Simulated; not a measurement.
# Mg2Te2Eu, a composed functional: a self-consistent calculation at fixed positions

Program: an electronic-structure code (development build), plane waves with its own PAW datasets. The cell is a known structure type with other elements put in, at an estimated volume. It was generated, and needn't be a real material.

## Input

Lengths are in Å, energies in eV and positions fractional. Keys for the starting density, mixing and convergence are left out.

```yaml
crystal:
  lattice:
    - [4.867641, 0.0, 0.0]
    - [-2.433821, 4.215502, 0.0]
    - [0.0, 0.0, 8.008022]
  atoms:
    - { symbol: Mg, position: [0.3333, 0.6667, 0.6308] }
    - { symbol: Mg, position: [0.6667, 0.3333, 0.3692] }
    - { symbol: Te, position: [0.6667, 0.3333, 0.7471] }
    - { symbol: Te, position: [0.3333, 0.6667, 0.2529] }
    - { symbol: Eu, position: [0.0, 0.0, 0.0] }
kpoints:
  mp_grid: { grid: [4, 4, 3], shift: [0.0, 0.0, 0.5] }
magnetization:
  spin_polarized: false
scf:
  occupations: { method: methfessel_paxton, width: 0.0224 }
hamiltonian:
  pseudopotentials: { kind: paw }
  xc: { exchange: r2scan, correlation: pbe }
basis:
  ecutwfc: 500
```

## Result

- Free energy: -26616.5086 eV per cell, -5323.3017 eV per atom (its zero depends on the PAW datasets)
- Energy extrapolated to zero smearing: -26616.5086 eV per cell
- Valence electrons: 69
- k-points at the start of the run: 26 (the crystal's symmetry wasn't imposed)
- Spin: not polarised

Electrons near each atom are the smooth valence density's integral over a sphere (radii in Å: Mg 1.40, Te 1.40, Eu 1.40). The spheres may overlap, only waves up to 11 Å⁻¹ are summed, and the values aren't ionic charges.

| Atom | Electrons |
|---|---|
| Mg 1 | 8.74 |
| Mg 2 | 8.74 |
| Te 3 | 14.13 |
| Te 4 | 14.13 |
| Eu 5 | 14.69 |

Long-wave Fourier components of the smooth valence density, as its integral over the cell times exp(-iG·r), in electrons:

| h k l | d, Å | Re | Im |
|---|---|---|---|
| 0 0 1 | 8.008 | 2.18 | 0.00 |
| 0 1 0 | 4.215 | -7.71 | 0.00 |
| 1 -1 0 | 4.215 | -7.72 | 0.00 |
| 1 0 0 | 4.215 | -7.71 | 0.00 |
| 0 0 2 | 4.004 | -12.6 | 0.00 |
| 0 1 1 | 3.730 | 26.2 | 0.00 |
| 0 1 -1 | 3.730 | 7.26 | 0.00 |
| 1 -1 1 | 3.730 | 26.2 | 0.00 |
| 1 -1 -1 | 3.730 | 7.29 | 0.00 |
| 1 0 1 | 3.730 | 7.28 | 0.00 |
| 1 0 -1 | 3.730 | 26.2 | 0.00 |
| 0 1 2 | 2.903 | 30.3 | 0.00 |
| 0 1 -2 | 2.903 | 7.73 | 0.00 |
| 1 -1 2 | 2.903 | 30.3 | 0.00 |

This state isn't known to be the ground state.
